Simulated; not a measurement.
# Y2C2I2, PBE: a self-consistent calculation at fixed positions

Program: an electronic-structure code (development build), plane waves with its own PAW datasets. The cell is strained, with displaced atoms. It was generated, and needn't be a real material.

## Input

Lengths are in Å, energies in eV and positions fractional. Keys for the starting density, mixing and convergence are left out.

```yaml
crystal:
  lattice:
    - [0.000375, 3.771076, -0.009201]
    - [3.515623, -1.88519, 0.005082]
    - [0.529152, 0.0248, -10.161739]
  atoms:
    - { symbol: "Y", position: [0.147753, 0.319334, 0.865016] }
    - { symbol: "Y", position: [0.869349, 0.719825, 0.142375] }
    - { symbol: C, position: [0.453564, 0.868526, 0.967536] }
    - { symbol: C, position: [0.574694, 0.136871, 0.032537] }
    - { symbol: I, position: [0.1542, 0.323376, 0.325232] }
    - { symbol: I, position: [0.825429, 0.661975, 0.670731] }
kpoints:
  mp_grid: { grid: [5, 5, 2], shift: [0.5, 0.5, 0.0] }
magnetization:
  spin_polarized: false
scf:
  occupations: { method: fermi_dirac }
  lower_state_search: "off"
hamiltonian:
  pseudopotentials: { kind: paw }
  xc: pbe
basis:
  ecutwfc: 420
```

## Result

- Free energy: -23228.9995 eV per cell, -3871.4999 eV per atom (its zero depends on the PAW datasets)
- Energy extrapolated to zero smearing: -23228.9715 eV per cell
- Valence electrons: 64
- k-points at the start of the run: 26
- Spin: not polarised

Electrons near each atom are the smooth valence density's integral over a sphere (radii in Å: Y 1.40, C 1.06, I 1.40). The spheres may overlap, only waves up to 11 Å⁻¹ are summed, and the values aren't ionic charges.

| Atom | Electrons |
|---|---|
| Y 1 | 9.08 |
| Y 2 | 9.05 |
| C 3 | 4.61 |
| C 4 | 4.58 |
| I 5 | 15.24 |
| I 6 | 15.21 |

Long-wave Fourier components of the smooth valence density, as its integral over the cell times exp(-iG·r), in electrons:

| h k l | d, Å | Re | Im |
|---|---|---|---|
| 0 0 1 | 10.162 | 5.50 | -0.48 |
| 0 0 2 | 5.081 | -12.2 | -0.30 |
| 0 1 0 | 3.511 | -11.4 | -0.12 |
| 0 0 3 | 3.387 | 16.3 | 1.56 |
| 0 1 1 | 3.373 | -3.48 | -1.68 |
| 1 -1 0 | 3.322 | 12.5 | 0.98 |
| 1 0 0 | 3.322 | 13.9 | 0.75 |
| 0 1 -1 | 3.267 | 15.2 | 1.73 |
| 1 0 1 | 3.185 | -14.2 | -2.13 |
| 1 -1 -1 | 3.177 | -14.1 | 1.22 |
| 1 -1 1 | 3.139 | 2.89 | 0.55 |
| 1 0 -1 | 3.131 | 4.06 | 1.08 |
| 0 1 2 | 2.961 | 31.2 | -0.33 |
| 0 1 -2 | 2.821 | -13.0 | 0.44 |

This state isn't known to be the ground state.
